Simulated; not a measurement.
# Bi, r2SCAN: a self-consistent calculation at fixed positions

Program: an electronic-structure code (development build), plane waves with its own PAW datasets. The cell is a known structure type with other elements put in, then strained and with its atoms displaced. It was generated, and needn't be a real material.

## Input

Lengths are in Å, energies in eV and positions fractional. Keys for the starting density, mixing and convergence are left out.

```yaml
crystal:
  lattice:
    - [0.036337, 2.582595, 2.606837]
    - [2.636035, -0.006548, 2.649722]
    - [2.646327, 2.635772, -0.016841]
  atoms:
    - { symbol: Bi, position: [0.010626, 0.071749, 0.068178] }
kpoints:
  mp_grid: { grid: [6, 6, 6], shift: [0.0, 0.5, 0.5] }
magnetization:
  spin_polarized: false
scf:
  occupations: { method: fermi_dirac }
  lower_state_search: "off"
hamiltonian:
  pseudopotentials: { kind: paw }
  xc: r2scan
basis:
  ecutwfc: 500
```

## Result

- Free energy: -12410.6447 eV per cell, -12410.6447 eV per atom (its zero depends on the PAW datasets)
- Energy extrapolated to zero smearing: -12410.6263 eV per cell
- Valence electrons: 15
- k-points at the start of the run: 108
- Spin: not polarised

Electrons near each atom are the smooth valence density's integral over a sphere (radii in Å: Bi 1.40). The spheres may overlap, only waves up to 11 Å⁻¹ are summed, and the values aren't ionic charges.

| Atom | Electrons |
|---|---|
| Bi 1 | 12.66 |

Long-wave Fourier components of the smooth valence density, as its integral over the cell times exp(-iG·r), in electrons:

| h k l | d, Å | Re | Im |
|---|---|---|---|
| 0 0 1 | 3.061 | 7.28 | -3.32 |
| 0 1 0 | 3.045 | 7.16 | -3.47 |
| 1 1 1 | 3.035 | 4.64 | -6.44 |
| 1 0 0 | 2.979 | 7.76 | -0.52 |
| 1 1 0 | 2.636 | 5.85 | -3.33 |
| 0 1 1 | 2.623 | 4.24 | -5.12 |
| 1 0 1 | 2.612 | 5.85 | -3.16 |
| 0 1 -1 | 1.877 | 3.90 | -0.09 |
| 1 2 1 | 1.869 | 0.67 | -3.80 |
| 1 1 2 | 1.867 | 0.75 | -3.78 |
| 1 0 -1 | 1.850 | 3.54 | 1.34 |
| 2 1 1 | 1.834 | 1.97 | -3.16 |
| 1 -1 0 | 1.834 | 3.45 | 1.39 |
| 1 2 0 | 1.599 | 1.51 | -2.19 |

This state isn't known to be the ground state.
